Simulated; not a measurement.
# NaFeZr2F11, a composed functional: a self-consistent calculation at fixed positions

Program: an electronic-structure code (development build), plane waves with its own PAW datasets. The cell is strained, with displaced atoms. It was generated, and needn't be a real material.

## Input

Lengths are in Å, energies in eV and positions fractional. Keys for the starting density, mixing and convergence are left out.

```yaml
crystal:
  lattice:
    - [4.652796, 3.375449, -0.14661]
    - [4.477915, -3.139998, -0.040241]
    - [3.593885, 0.198865, -7.060239]
  atoms:
    - { symbol: Na, position: [0.989557, 0.011718, 0.009495] }
    - { symbol: Fe, position: [0.997635, 0.998449, 0.495367] }
    - { symbol: Zr, position: [0.519855, 0.506403, 0.756793] }
    - { symbol: Zr, position: [0.506913, 0.503197, 0.229395] }
    - { symbol: F, position: [0.509782, 0.505136, 0.498299] }
    - { symbol: F, position: [0.360265, 0.667545, 0.987675] }
    - { symbol: F, position: [0.667859, 0.317814, 0.995466] }
    - { symbol: F, position: [0.277279, 0.228138, 0.344681] }
    - { symbol: F, position: [0.749824, 0.766099, 0.648693] }
    - { symbol: F, position: [0.259904, 0.263532, 0.896894] }
    - { symbol: F, position: [0.741704, 0.720464, 0.115827] }
    - { symbol: F, position: [0.234629, 0.807112, 0.687311] }
    - { symbol: F, position: [0.17578, 0.789454, 0.314881] }
    - { symbol: F, position: [0.78876, 0.167138, 0.309411] }
    - { symbol: F, position: [0.797457, 0.226425, 0.690297] }
kpoints:
  mp_grid: { grid: [4, 4, 3], shift: [0.0, 0.0, 0.5] }
magnetization:
  spin_polarized: false
scf:
  occupations: { method: fermi_dirac, width: 0.0811 }
  lower_state_search: "off"
hamiltonian:
  pseudopotentials: { kind: paw }
  xc: { exchange: slater, correlation: pbe }
basis:
  ecutwfc: 420
```

## Result

- Free energy: -22555.7957 eV per cell, -1503.7197 eV per atom (its zero depends on the PAW datasets)
- Energy extrapolated to zero smearing: -22555.7116 eV per cell
- Valence electrons: 126
- k-points at the start of the run: 26
- Spin: not polarised

Electrons near each atom are the smooth valence density's integral over a sphere (radii in Å: Na 1.40, Fe 1.40, Zr 1.40, F 0.96). The spheres may overlap, only waves up to 11 Å⁻¹ are summed, and the values aren't ionic charges.

| Atom | Electrons |
|---|---|
| Na 1 | 8.56 |
| Fe 2 | 15.78 |
| Zr 3 | 10.83 |
| Zr 4 | 10.59 |
| F 5 | 6.72 |
| F 6 | 6.73 |
| F 7 | 6.73 |
| F 8 | 6.67 |
| F 9 | 6.72 |
| F 10 | 6.68 |
| F 11 | 6.76 |
| F 12 | 6.68 |
| F 13 | 6.70 |
| F 14 | 6.67 |
| F 15 | 6.75 |

Long-wave Fourier components of the smooth valence density, as its integral over the cell times exp(-iG·r), in electrons:

| h k l | d, Å | Re | Im |
|---|---|---|---|
| 0 0 1 | 6.983 | -5.56 | -0.70 |
| 1 0 0 | 5.142 | -4.53 | 3.46 |
| 1 0 1 | 4.985 | -12.8 | -1.89 |
| 0 1 0 | 4.982 | -0.27 | 0.17 |
| 0 1 1 | 4.694 | -13.8 | -4.64 |
| 1 1 1 | 4.529 | -5.56 | -1.18 |
| 1 1 0 | 4.025 | 52.9 | -1.77 |
| 0 1 -1 | 3.622 | -8.91 | 0.11 |
| 1 0 -1 | 3.617 | -7.94 | 2.16 |
| 1 1 2 | 3.609 | 3.23 | 0.50 |
| 0 0 2 | 3.491 | 5.12 | -0.09 |
| 1 0 2 | 3.457 | 37.8 | -0.04 |
| 0 1 2 | 3.306 | 35.1 | 0.80 |
| 1 -1 0 | 3.253 | 35.2 | -0.73 |

This state isn't known to be the ground state.
